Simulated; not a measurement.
# F6TiK2, PBEsol +U: a self-consistent calculation at fixed positions

Program: an electronic-structure code (development build), plane waves with its own PAW datasets. The cell is strained, with displaced atoms. It was generated, and needn't be a real material.

## Input

Lengths are in Å, energies in eV and positions fractional. Keys for the starting density, mixing and convergence are left out.

```yaml
crystal:
  lattice:
    - [5.961946, 0.099567, 0.091712]
    - [-2.894746, 4.837318, -0.122496]
    - [0.074717, -0.072098, 4.554403]
  atoms:
    - { symbol: F, position: [0.155032, 0.841317, 0.23848] }
    - { symbol: F, position: [0.158809, 0.314141, 0.251682] }
    - { symbol: F, position: [0.682155, 0.841593, 0.245865] }
    - { symbol: F, position: [0.849575, 0.153336, 0.759121] }
    - { symbol: F, position: [0.318606, 0.167715, 0.76224] }
    - { symbol: F, position: [0.844226, 0.686498, 0.759881] }
    - { symbol: Ti, position: [0.001827, 0.001028, 0.994961] }
    - { symbol: K, position: [0.334608, 0.668973, 0.693308] }
    - { symbol: K, position: [0.673078, 0.334711, 0.300918] }
kpoints:
  mp_grid: { grid: [4, 4, 4], shift: [0.5, 0.5, 0.0] }
magnetization:
  spin_polarized: true
scf:
  occupations: { method: fermi_dirac }
hamiltonian:
  pseudopotentials: { kind: paw }
  xc: pbesol
  hubbard:
    projectors: all-electron-ortho-atomic
    sites: [{ species: Ti, l: d, u_eff: 6.95 }]
    double_counting: amf
basis:
  ecutwfc: 420
```

## Result

- Free energy: -10321.0273 eV per cell, -1146.7808 eV per atom (its zero depends on the PAW datasets)
- Energy extrapolated to zero smearing: -10321.0273 eV per cell
- Valence electrons: 72
- k-points at the start of the run: 32
- Spin: collinear, with every site's spin moment under 0.01 μB

Electrons near each atom are the smooth valence density's integral over a sphere (radii in Å: F 0.96, Ti 1.40, K 1.40). The spheres may overlap, only waves up to 11 Å⁻¹ are summed, and the values aren't ionic charges.

| Atom | Electrons |
|---|---|
| F 1 | 6.68 |
| F 2 | 6.70 |
| F 3 | 6.68 |
| F 4 | 6.69 |
| F 5 | 6.68 |
| F 6 | 6.71 |
| Ti 7 | 11.96 |
| K 8 | 7.83 |
| K 9 | 7.82 |

Eigenvalues of the Hubbard occupation matrices (spin up; spin down):

- Ti 7 3d: 0.15 0.17 0.17 0.27 0.28; 0.15 0.17 0.17 0.27 0.28

Long-wave Fourier components of the smooth valence density, as its integral over the cell times exp(-iG·r), in electrons:

| h k l | d, Å | Re | Im |
|---|---|---|---|
| 1 0 0 | 5.167 | 11.9 | -0.13 |
| 1 -1 0 | 5.008 | 12.0 | 0.35 |
| 0 1 0 | 4.883 | 11.3 | -0.03 |
| 0 0 1 | 4.551 | 6.39 | 0.13 |
| 1 -1 1 | 3.444 | 9.29 | 0.01 |
| 1 0 1 | 3.434 | 10.5 | 0.30 |
| 1 0 -1 | 3.396 | 9.23 | -0.22 |
| 0 1 -1 | 3.384 | 10.3 | -0.30 |
| 1 -1 -1 | 3.297 | 10.1 | -1.76 |
| 0 1 1 | 3.277 | 9.72 | 0.24 |
| 2 -1 0 | 2.978 | 6.57 | -0.45 |
| 1 1 0 | 2.900 | 6.14 | 0.01 |
| 1 -2 0 | 2.815 | 6.10 | 1.15 |
| 2 0 0 | 2.583 | -12.2 | 0.28 |

This state isn't known to be the ground state.
